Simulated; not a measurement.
# Mn2O6Ca2, r2SCAN: a self-consistent calculation at fixed positions

Program: an electronic-structure code (development build), plane waves with its own PAW datasets. The cell is a known structure type with other elements put in, at an estimated volume. It was generated, and needn't be a real material.

## Input

Lengths are in Å, energies in eV and positions fractional. Keys for the starting density, mixing and convergence are left out.

```yaml
crystal:
  lattice:
    - [3.83483875, 0.0, 0.0]
    - [0.0, 3.83483875, 0.0]
    - [0.0, 0.0, 7.66967749]
  atoms:
    - { symbol: Mn, position: [0.0, 0.0, 0.0], spin: 3.0 }
    - { symbol: Mn, position: [0.0, 0.0, 0.5], spin: -3.0 }
    - { symbol: O, position: [0.5, 0.0, 0.0] }
    - { symbol: O, position: [0.5, 0.0, 0.5] }
    - { symbol: O, position: [0.0, 0.5, 0.0] }
    - { symbol: O, position: [0.0, 0.5, 0.5] }
    - { symbol: O, position: [0.0, 0.0, 0.25] }
    - { symbol: O, position: [0.0, 0.0, 0.75] }
    - { symbol: Ca, position: [0.5, 0.5, 0.25] }
    - { symbol: Ca, position: [0.5, 0.5, 0.75] }
kpoints:
  mp_grid: { grid: [5, 5, 3], shift: [0.5, 0.5, 0.0] }
magnetization:
  spin_polarized: true
scf:
  occupations: { method: fermi_dirac, width: 0.032 }
hamiltonian:
  pseudopotentials: { kind: paw }
  xc: r2scan
basis:
  ecutwfc: 500
```

## Result

- Free energy: -14872.4348 eV per cell, -1487.2435 eV per atom (its zero depends on the PAW datasets)
- Energy extrapolated to zero smearing: -14872.4348 eV per cell
- Valence electrons: 86
- k-points at the start of the run: 12
- Spin: collinear
- Total spin moment of the cell: about 0.0 μB

Electrons near each atom are the smooth valence density's integral over a sphere (radii in Å: Mn 1.40, O 0.95, Ca 1.40). The spheres may overlap, only waves up to 11 Å⁻¹ are summed, and the values aren't ionic charges. The spin moments are the program's own, from other spheres that don't overlap.

| Atom | Electrons | Spin moment, μB |
|---|---|---|
| Mn 1 | 15.55 | 2.48 |
| Mn 2 | 15.55 | -2.48 |
| O 3 | 5.72 | 0.04 |
| O 4 | 5.72 | -0.04 |
| O 5 | 5.72 | 0.04 |
| O 6 | 5.72 | -0.04 |
| O 7 | 5.72 | 0.00 |
| O 8 | 5.72 | 0.00 |
| Ca 9 | 8.31 | 0.00 |
| Ca 10 | 8.31 | 0.00 |

Long-wave Fourier components of the smooth valence density, as its integral over the cell times exp(-iG·r), in electrons:

| h k l | d, Å | Re | Im |
|---|---|---|---|
| 0 1 0 | 3.835 | 19.8 | 0.00 |
| 1 0 0 | 3.835 | 19.8 | 0.00 |
| 0 0 2 | 3.835 | 19.8 | 0.00 |
| 1 1 0 | 2.712 | 20.7 | 0.00 |
| 1 -1 0 | 2.712 | 20.7 | 0.00 |
| 0 1 2 | 2.712 | 20.8 | 0.00 |
| 0 1 -2 | 2.712 | 20.8 | 0.00 |
| 1 0 2 | 2.712 | 20.8 | 0.00 |
| 1 0 -2 | 2.712 | 20.8 | 0.00 |
| 1 1 2 | 2.214 | -12.6 | 0.00 |
| 1 1 -2 | 2.214 | -12.6 | 0.00 |
| 1 -1 2 | 2.214 | -12.6 | 0.00 |
| 1 -1 -2 | 2.214 | -12.6 | 0.00 |
| 0 2 0 | 1.917 | 37.9 | 0.00 |

This state isn't known to be the ground state.
